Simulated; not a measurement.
# Ir4Cr11, a composed functional: a self-consistent calculation at fixed positions

Program: an electronic-structure code (development build), plane waves with its own PAW datasets. The system is an isolated atom, molecule or cluster in a periodic box.

## Input

Lengths are in Å, energies in eV and positions fractional. Keys for the starting density, mixing and convergence are left out.

```yaml
crystal:
  lattice:
    - [14.841098, 0.0, 0.0]
    - [0.0, 14.841098, 0.0]
    - [0.0, 0.0, 14.841098]
  atoms:
    - { symbol: Ir, position: [0.42517887, 0.350357739, 0.5] }
    - { symbol: Cr, position: [0.42517887, 0.42517887, 0.350357739] }
    - { symbol: Cr, position: [0.42517887, 0.42517887, 0.649642261] }
    - { symbol: Ir, position: [0.42517887, 0.649642261, 0.5] }
    - { symbol: Cr, position: [0.350357739, 0.5, 0.5] }
    - { symbol: Cr, position: [0.5, 0.5, 0.5] }
    - { symbol: Cr, position: [0.42517887, 0.57482113, 0.350357739] }
    - { symbol: Cr, position: [0.42517887, 0.57482113, 0.649642261] }
    - { symbol: Cr, position: [0.57482113, 0.350357739, 0.57482113] }
    - { symbol: Cr, position: [0.57482113, 0.350357739, 0.42517887] }
    - { symbol: Ir, position: [0.57482113, 0.5, 0.350357739] }
    - { symbol: Cr, position: [0.649642261, 0.5, 0.5] }
    - { symbol: Cr, position: [0.57482113, 0.649642261, 0.57482113] }
    - { symbol: Cr, position: [0.57482113, 0.649642261, 0.42517887] }
    - { symbol: Ir, position: [0.57482113, 0.5, 0.649642261] }
kpoints:
  mp_grid: { grid: [1, 1, 1], shift: [0.0, 0.0, 0.0] }
magnetization:
  spin_polarized: false
scf:
  occupations: { method: cold, width: 0.0809 }
  lower_state_search: "off"
hamiltonian:
  pseudopotentials: { kind: paw }
  xc: { exchange: slater, correlation: none }
basis:
  ecutwfc: 420
```

## Result

- Free energy: -81690.9261 eV per cell, -5446.0617 eV per atom (its zero depends on the PAW datasets)
- Energy extrapolated to zero smearing: -81690.9166 eV per cell
- Valence electrons: 222
- k-points at the start of the run: 1
- Spin: not polarised

Electrons near each atom are the smooth valence density's integral over a sphere (radii in Å: Ir 1.40, Cr 1.40). The spheres may overlap, only waves up to 11 Å⁻¹ are summed, and the values aren't ionic charges.

| Atom | Electrons |
|---|---|
| Ir 1 | 16.05 |
| Cr 2 | 13.47 |
| Cr 3 | 13.47 |
| Ir 4 | 16.05 |
| Cr 5 | 13.51 |
| Cr 6 | 14.42 |
| Cr 7 | 13.47 |
| Cr 8 | 13.47 |
| Cr 9 | 13.47 |
| Cr 10 | 13.47 |
| Ir 11 | 16.05 |
| Cr 12 | 13.51 |
| Cr 13 | 13.47 |
| Cr 14 | 13.47 |
| Ir 15 | 16.05 |

Long-wave Fourier components of the smooth valence density, as its integral over the cell times exp(-iG·r), in electrons:

| h k l | d, Å | Re | Im |
|---|---|---|---|
| 0 0 1 | 14.841 | -175 | 0.00 |
| 0 1 0 | 14.841 | -175 | 0.00 |
| 1 0 0 | 14.841 | -187 | 0.00 |
| 0 1 1 | 10.494 | 135 | 0.00 |
| 0 1 -1 | 10.494 | 135 | 0.00 |
| 1 0 1 | 10.494 | 146 | -1.12 |
| 1 0 -1 | 10.494 | 146 | -1.12 |
| 1 1 0 | 10.494 | 146 | 1.12 |
| 1 -1 0 | 10.494 | 146 | 1.12 |
| 1 1 1 | 8.569 | -111 | 0.00 |
| 1 1 -1 | 8.569 | -111 | 0.00 |
| 1 -1 1 | 8.569 | -111 | 0.00 |
| 1 -1 -1 | 8.569 | -111 | 0.00 |
| 0 0 2 | 7.420 | 75.5 | 0.00 |

This state isn't known to be the ground state.
